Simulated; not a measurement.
# YSi2Rh2, r2SCAN with spin-orbit coupling: a self-consistent calculation at fixed positions

Program: an electronic-structure code (development build), plane waves with its own PAW datasets. The cell is strained, with displaced atoms. It was generated, and needn't be a real material.

## Input

Lengths are in Å, energies in eV and positions fractional. Keys for the starting density, mixing and convergence are left out.

```yaml
crystal:
  lattice:
    - [-0.015784, 4.099745, -0.011487]
    - [4.083013, -0.015784, -0.007574]
    - [2.042934, 2.056115, -5.05467]
  atoms:
    - { symbol: "Y", position: [0.99892, 0.995129, 0.008885] }
    - { symbol: Si, position: [0.370636, 0.368406, 0.253415] }
    - { symbol: Si, position: [0.612885, 0.629024, 0.762179] }
    - { symbol: Rh, position: [0.744318, 0.255664, 0.513025] }
    - { symbol: Rh, position: [0.251322, 0.747893, 0.510832] }
kpoints:
  mp_grid: { grid: [5, 5, 4], shift: [0.5, 0.0, 0.0] }
magnetization:
  noncollinear: true
  spin_orbit: true
scf:
  occupations: { method: cold, width: 0.0996 }
hamiltonian:
  pseudopotentials: { kind: paw_fr }
  xc: r2scan
basis:
  ecutwfc: 500
```

## Result

- Free energy: -17955.4643 eV per cell, -3591.0929 eV per atom (its zero depends on the PAW datasets)
- Energy extrapolated to zero smearing: -17955.4638 eV per cell
- Valence electrons: 53
- k-points at the start of the run: 51
- Spin: spinor wavefunctions, with every site's spin moment under 0.01 μB

Electrons near each atom are the smooth valence density's integral over a sphere (radii in Å: Y 1.40, Si 1.40, Rh 1.40). The spheres may overlap, only waves up to 11 Å⁻¹ are summed, and the values aren't ionic charges.

| Atom | Electrons |
|---|---|
| Y 1 | 8.79 |
| Si 2 | 3.78 |
| Si 3 | 3.84 |
| Rh 4 | 16.54 |
| Rh 5 | 16.54 |

Long-wave Fourier components of the smooth valence density, as its integral over the cell times exp(-iG·r), in electrons:

| h k l | d, Å | Re | Im |
|---|---|---|---|
| 0 0 1 | 5.045 | -20.3 | 1.69 |
| 1 0 1 | 3.806 | 4.40 | -0.36 |
| 1 0 0 | 3.791 | 3.40 | -0.10 |
| 0 1 1 | 3.790 | 4.65 | -0.12 |
| 0 1 0 | 3.780 | 3.49 | 0.19 |
| 1 -1 0 | 2.904 | -14.0 | -0.55 |
| 1 1 1 | 2.882 | -13.9 | 1.45 |
| 1 0 2 | 2.607 | 5.08 | -0.47 |
| 0 1 2 | 2.601 | 4.43 | -0.31 |
| 1 0 -1 | 2.593 | 5.70 | 0.41 |
| 0 1 -1 | 2.591 | 5.52 | 0.45 |
| 0 0 2 | 2.522 | 20.8 | -3.04 |
| 1 -1 1 | 2.518 | 22.1 | -1.23 |
| 1 -1 -1 | 2.515 | 22.1 | 1.93 |

This state isn't known to be the ground state.
